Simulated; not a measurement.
# MgLi2Pb, PBE0: a self-consistent calculation at fixed positions

Program: an electronic-structure code (development build), plane waves with its own PAW datasets. The cell is a crystal's, with a point defect. It was generated, and needn't be a real material.

## Input

Lengths are in Å, energies in eV and positions fractional. Keys for the starting density, mixing and convergence are left out.

```yaml
crystal:
  lattice:
    - [-0.034589, 3.34259, 3.466278]
    - [3.229034, 0.02889, 3.402799]
    - [3.459341, 3.509418, -0.201417]
  atoms:
    - { symbol: Mg, position: [0.004311, 0.006941, 0.933538] }
    - { symbol: Li, position: [0.52196, 0.486672, 0.507758] }
    - { symbol: Pb, position: [0.307301, 0.220162, 0.220319] }
    - { symbol: Li, position: [0.783383, 0.711273, 0.768266] }
kpoints:
  mp_grid: { grid: [3, 3, 3], shift: [0, 0, 0] }
magnetization:
  spin_polarized: false
scf:
  occupations: { method: fermi_dirac, width: 0.1153 }
hamiltonian:
  pseudopotentials: { kind: paw }
  xc: pbe0
basis:
  ecutwfc: 420
```

## Result

The hybrid ran on the mesh above. Its free energy and density were then corrected to a 5×5×4 mesh, by adding the change that a PBE run showed between the two meshes.

- Free energy: -14241.6844 eV per cell, -3560.4211 eV per atom (its zero depends on the PAW datasets)
- Valence electrons: 30
- k-points at the start of the run: 14
- Spin: not polarised

Electrons near each atom are the smooth valence density's integral over a sphere (radii in Å: Mg 1.40, Li 1.40, Pb 1.40). The spheres may overlap, only waves up to 11 Å⁻¹ are summed, and the values aren't ionic charges.

| Atom | Electrons |
|---|---|
| Mg 1 | 8.92 |
| Li 2 | 2.63 |
| Pb 3 | 12.20 |
| Li 4 | 2.55 |

Long-wave Fourier components of the smooth valence density, as the integral over the cell of the density times exp(-iG·r), in electrons:

| h k l | d, Å | Re | Im |
|---|---|---|---|
| 0 0 1 | 4.195 | 7.33 | -4.38 |
| 1 0 0 | 3.931 | 2.81 | -6.86 |
| 1 1 1 | 3.886 | 4.95 | 10.3 |
| 0 1 0 | 3.834 | 6.94 | -7.74 |
| 1 1 0 | 3.526 | -1.09 | 0.80 |
| 1 0 1 | 3.406 | -1.37 | 4.59 |
| 0 1 1 | 3.350 | -0.85 | -0.53 |
| 1 0 -1 | 2.525 | 14.3 | -6.21 |
| 0 1 -1 | 2.495 | 14.9 | -2.05 |
| 1 1 2 | 2.458 | 13.6 | 5.03 |
| 2 1 1 | 2.406 | 14.5 | -0.77 |
| 1 2 1 | 2.342 | 14.5 | 3.19 |
| 1 -1 0 | 2.325 | 13.8 | -3.71 |
| 1 1 -1 | 2.191 | 1.85 | -5.83 |

This state isn't known to be the ground state.
